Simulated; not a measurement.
# Pt4Sb4, PBE: a self-consistent calculation at fixed positions

Program: an electronic-structure code (development build), plane waves with its own PAW datasets. The cell is a known structure type with other elements put in, at an estimated volume. It was generated, and needn't be a real material.

## Input

Lengths are in Å, energies in eV and positions fractional. Keys for the starting density, mixing and convergence are left out.

```yaml
crystal:
  lattice:
    - [6.643373, 0.0, 0.0]
    - [0.0, 6.254897, 0.0]
    - [0.0, 0.0, 4.038621]
  atoms:
    - { symbol: Pt, position: [0.195, 0.01, 0.25] }
    - { symbol: Pt, position: [0.805, 0.99, 0.75] }
    - { symbol: Pt, position: [0.695, 0.49, 0.75] }
    - { symbol: Pt, position: [0.305, 0.51, 0.25] }
    - { symbol: Sb, position: [0.59, 0.195, 0.25] }
    - { symbol: Sb, position: [0.41, 0.805, 0.75] }
    - { symbol: Sb, position: [0.09, 0.305, 0.75] }
    - { symbol: Sb, position: [0.91, 0.695, 0.25] }
kpoints:
  mp_grid: { grid: [3, 3, 5], shift: [0.0, 0.0, 0.0] }
magnetization:
  spin_polarized: false
scf:
  occupations: { method: fermi_dirac, width: 0.0556 }
  lower_state_search: "off"
hamiltonian:
  pseudopotentials: { kind: paw }
  xc: pbe
basis:
  ecutwfc: 420
```

## Result

- Free energy: -76032.1357 eV per cell, -9504.0170 eV per atom (its zero depends on the PAW datasets)
- Energy extrapolated to zero smearing: -76032.1070 eV per cell
- Valence electrons: 132
- k-points at the start of the run: 12
- Spin: not polarised

Electrons near each atom are the smooth valence density's integral over a sphere (radii in Å: Pt 1.40, Sb 1.40). The spheres may overlap, only waves up to 11 Å⁻¹ are summed, and the values aren't ionic charges.

| Atom | Electrons |
|---|---|
| Pt 1 | 16.98 |
| Pt 2 | 16.98 |
| Pt 3 | 16.98 |
| Pt 4 | 16.98 |
| Sb 5 | 13.11 |
| Sb 6 | 13.11 |
| Sb 7 | 13.11 |
| Sb 8 | 13.11 |

Long-wave Fourier components of the smooth valence density, as the integral over the cell of the density times exp(-iG·r), in electrons:

| h k l | d, Å | Re | Im |
|---|---|---|---|
| 1 1 0 | 4.554 | 6.18 | 0.00 |
| 1 -1 0 | 4.554 | 6.18 | 0.00 |
| 1 0 1 | 3.451 | -24.9 | 0.00 |
| 1 0 -1 | 3.451 | 24.9 | 0.00 |
| 2 0 0 | 3.322 | -20.3 | 0.00 |
| 0 2 0 | 3.127 | 16.8 | 0.00 |
| 1 1 1 | 3.022 | 27.3 | 0.00 |
| 1 1 -1 | 3.022 | -27.3 | 0.00 |
| 1 -1 1 | 3.022 | -27.3 | 0.00 |
| 1 -1 -1 | 3.022 | 27.3 | 0.00 |
| 2 1 0 | 2.934 | -31.2 | 0.00 |
| 2 -1 0 | 2.934 | 31.2 | 0.00 |
| 1 2 0 | 2.830 | 6.70 | 0.00 |
| 1 -2 0 | 2.830 | -6.70 | 0.00 |

This state isn't known to be the ground state.
